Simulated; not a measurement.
# Lu2Se3In2, a composed functional: a self-consistent calculation at fixed positions

Program: an electronic-structure code (development build), plane waves with its own PAW datasets. The cell is a crystal's, with a point defect. It was generated, and needn't be a real material.

## Input

Lengths are in Å, energies in eV and positions fractional. Keys for the starting density, mixing and convergence are left out.

```yaml
crystal:
  lattice:
    - [-4.106965, 3.646559, 3.5398]
    - [3.931875, -3.667533, 3.357961]
    - [4.235402, 3.795969, -3.564546]
  atoms:
    - { symbol: Lu, position: [0.237077, 0.246185, 0.002769] }
    - { symbol: Lu, position: [0.750179, 0.754127, 0.004804] }
    - { symbol: Se, position: [0.696298, 0.185564, 0.865089] }
    - { symbol: Se, position: [0.183977, 0.331496, 0.510268] }
    - { symbol: Se, position: [0.813629, 0.66011, 0.489757] }
    - { symbol: In, position: [0.759528, 0.255361, 0.503554] }
    - { symbol: In, position: [0.235226, 0.745908, 0.495089] }
kpoints:
  mp_grid: { grid: [4, 4, 3], shift: [0.0, 0.5, 0.5] }
magnetization:
  spin_polarized: false
scf:
  occupations: { method: fermi_dirac }
  lower_state_search: "off"
hamiltonian:
  pseudopotentials: { kind: paw }
  xc: { exchange: r2scan, correlation: pbe }
basis:
  ecutwfc: 500
```

## Result

- Free energy: -57141.0165 eV per cell, -8163.0024 eV per atom (its zero depends on the PAW datasets)
- Energy extrapolated to zero smearing: -57140.9762 eV per cell
- Valence electrons: 124
- k-points at the start of the run: 24
- Spin: not polarised

Electrons near each atom are the smooth valence density's integral over a sphere (radii in Å: Lu 1.40, Se 1.40, In 1.40). The spheres may overlap, only waves up to 11 Å⁻¹ are summed, and the values aren't ionic charges.

| Atom | Electrons |
|---|---|
| Lu 1 | 22.60 |
| Lu 2 | 22.59 |
| Se 3 | 15.04 |
| Se 4 | 15.12 |
| Se 5 | 15.17 |
| In 6 | 11.52 |
| In 7 | 11.51 |

Long-wave Fourier components of the smooth valence density, as its integral over the cell times exp(-iG·r), in electrons:

| h k l | d, Å | Re | Im |
|---|---|---|---|
| 0 0 1 | 5.588 | 3.11 | 9.24 |
| 1 -1 0 | 5.409 | 24.2 | 1.93 |
| 1 0 -1 | 5.400 | -5.34 | 12.2 |
| 0 1 0 | 5.138 | -8.17 | -13.0 |
| 0 1 -1 | 5.069 | 7.45 | -12.0 |
| 1 0 0 | 5.043 | 9.62 | 13.1 |
| 1 -1 -1 | 4.078 | 36.8 | 13.0 |
| 1 -1 1 | 3.720 | 31.3 | -6.94 |
| 1 1 -1 | 3.446 | -17.3 | -2.89 |
| 1 0 -2 | 3.274 | 24.5 | 2.64 |
| 2 -1 -1 | 3.194 | -25.4 | -9.11 |
| 0 1 1 | 3.148 | 25.5 | -3.30 |
| 0 1 -2 | 3.101 | -18.8 | -3.33 |
| 1 -2 0 | 3.089 | -27.3 | -8.91 |

This state isn't known to be the ground state.
